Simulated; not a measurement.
# W2O4, r2SCAN +U with spin-orbit coupling: a self-consistent calculation at fixed positions

Program: an electronic-structure code (development build), plane waves with its own PAW datasets. The cell is a known structure type with other elements put in, at an estimated volume. It was generated, and needn't be a real material.

## Input

Lengths are in Å, energies in eV and positions fractional. Keys for the starting density, mixing and convergence are left out.

```yaml
crystal:
  lattice:
    - [4.66962856, 0.0, 0.0]
    - [0.0, 4.66962856, 0.0]
    - [0.0, 0.0, 3.06958816]
  atoms:
    - { symbol: W, position: [0.0, 0.0, 0.0] }
    - { symbol: W, position: [0.5, 0.5, 0.5] }
    - { symbol: O, position: [0.304, 0.304, 0.0] }
    - { symbol: O, position: [0.696, 0.696, 0.0] }
    - { symbol: O, position: [0.804, 0.196, 0.5] }
    - { symbol: O, position: [0.196, 0.804, 0.5] }
kpoints:
  mp_grid: { grid: [4, 4, 6], shift: [0.0, 0.0, 0.5] }
magnetization:
  noncollinear: true
  spin_orbit: true
scf:
  occupations: { method: gaussian, width: 0.0119 }
hamiltonian:
  pseudopotentials: { kind: paw_fr }
  xc: r2scan
  hubbard:
    projectors: all-electron-ortho-atomic
    sites: [{ species: W, l: d, u_eff: 2.63 }]
basis:
  ecutwfc: 500
```

## Result

- Free energy: -23014.8456 eV per cell, -3835.8076 eV per atom (its zero depends on the PAW datasets)
- Energy extrapolated to zero smearing: -23014.8456 eV per cell
- Valence electrons: 52
- k-points at the start of the run: 18
- Spin: spinor wavefunctions, with every site's spin moment under 0.01 μB

Electrons near each atom are the smooth valence density's integral over a sphere (radii in Å: W 1.40, O 0.95). The spheres may overlap, only waves up to 11 Å⁻¹ are summed, and the values aren't ionic charges.

| Atom | Electrons |
|---|---|
| W 1 | 12.97 |
| W 2 | 12.97 |
| O 3 | 5.89 |
| O 4 | 5.89 |
| O 5 | 5.89 |
| O 6 | 5.89 |

Eigenvalues of the Hubbard occupation matrices (spin and orbital together):

- W 1 5d: 0.22 0.22 0.29 0.29 0.31 0.31 0.34 0.34 0.86 0.86
- W 2 5d: 0.22 0.22 0.29 0.29 0.31 0.31 0.34 0.34 0.86 0.86

Long-wave Fourier components of the smooth valence density, as its integral over the cell times exp(-iG·r), in electrons:

| h k l | d, Å | Re | Im |
|---|---|---|---|
| 1 1 0 | 3.302 | 17.9 | 0.00 |
| 1 -1 0 | 3.302 | 17.9 | 0.00 |
| 0 1 1 | 2.565 | 6.72 | 0.00 |
| 0 1 -1 | 2.565 | 6.72 | 0.00 |
| 1 0 1 | 2.565 | 6.72 | 0.00 |
| 1 0 -1 | 2.565 | 6.72 | 0.00 |
| 0 2 0 | 2.335 | -0.96 | 0.00 |
| 2 0 0 | 2.335 | -0.96 | 0.00 |
| 1 1 1 | 2.248 | -12.4 | 0.00 |
| 1 1 -1 | 2.248 | -12.4 | 0.00 |
| 1 -1 1 | 2.248 | 12.4 | 0.00 |
| 1 -1 -1 | 2.248 | 12.4 | 0.00 |
| 1 2 0 | 2.088 | 7.94 | 0.00 |
| 1 -2 0 | 2.088 | -7.94 | 0.00 |

A later search on this cell and these settings reached a state 263 meV per atom lower, so the state above isn't the ground state.
